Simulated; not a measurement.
# CaMg2Sb2, r2SCAN: a self-consistent calculation at fixed positions

Program: an electronic-structure code (development build), plane waves with its own PAW datasets. The cell is a known structure type with other elements put in, at an estimated volume, with no exact symmetry. It was generated, and needn't be a real material.

## Input

Lengths are in Å, energies in eV and positions fractional. Keys for the starting density, mixing and convergence are left out.

```yaml
crystal:
  lattice:
    - [4.70424365, 0.00033153, 0.04228171]
    - [-2.35183436, 4.02105755, -0.01647438]
    - [0.06877614, 0.00876504, 7.6476614]
  atoms:
    - { symbol: Ca, position: [0.982777, 0.988838, 0.001507] }
    - { symbol: Mg, position: [0.306036, 0.668412, 0.61877] }
    - { symbol: Mg, position: [0.638486, 0.345678, 0.384801] }
    - { symbol: Sb, position: [0.372939, 0.670877, 0.245643] }
    - { symbol: Sb, position: [0.665213, 0.346504, 0.778255] }
kpoints:
  mp_grid: { grid: [5, 5, 3], shift: [0.5, 0.0, 0.0] }
magnetization:
  spin_polarized: false
scf:
  occupations: { method: fermi_dirac }
  lower_state_search: "off"
hamiltonian:
  pseudopotentials: { kind: paw }
  xc: r2scan
basis:
  ecutwfc: 500
```

## Result

- Free energy: -18676.8181 eV per cell, -3735.3636 eV per atom (its zero depends on the PAW datasets)
- Energy extrapolated to zero smearing: -18676.8181 eV per cell
- Valence electrons: 60
- k-points at the start of the run: 38
- Spin: not polarised

Electrons near each atom are the smooth valence density's integral over a sphere (radii in Å: Ca 1.40, Mg 1.40, Sb 1.40). The spheres may overlap, only waves up to 11 Å⁻¹ are summed, and the values aren't ionic charges.

| Atom | Electrons |
|---|---|
| Ca 1 | 8.36 |
| Mg 2 | 8.82 |
| Mg 3 | 8.87 |
| Sb 4 | 13.30 |
| Sb 5 | 13.26 |

Long-wave Fourier components of the smooth valence density, as the integral over the cell of the density times exp(-iG·r), in electrons:

| h k l | d, Å | Re | Im |
|---|---|---|---|
| 0 0 1 | 7.647 | -2.09 | -0.13 |
| 1 0 0 | 4.060 | -14.4 | 1.00 |
| 1 -1 0 | 4.060 | -8.31 | -0.79 |
| 0 1 0 | 4.021 | -13.1 | 1.50 |
| 0 0 2 | 3.823 | -12.6 | 3.00 |
| 1 0 1 | 3.611 | 3.42 | 6.41 |
| 1 -1 1 | 3.607 | 20.9 | -3.18 |
| 1 -1 -1 | 3.565 | 0.42 | 3.35 |
| 0 1 1 | 3.562 | 19.7 | -1.56 |
| 1 0 -1 | 3.562 | 18.1 | -0.52 |
| 0 1 -1 | 3.556 | 2.46 | -0.35 |
| 1 0 2 | 2.807 | -0.06 | -3.38 |
| 1 -1 2 | 2.804 | 25.2 | 0.42 |
| 0 1 2 | 2.774 | 27.1 | -2.77 |

This state isn't known to be the ground state.
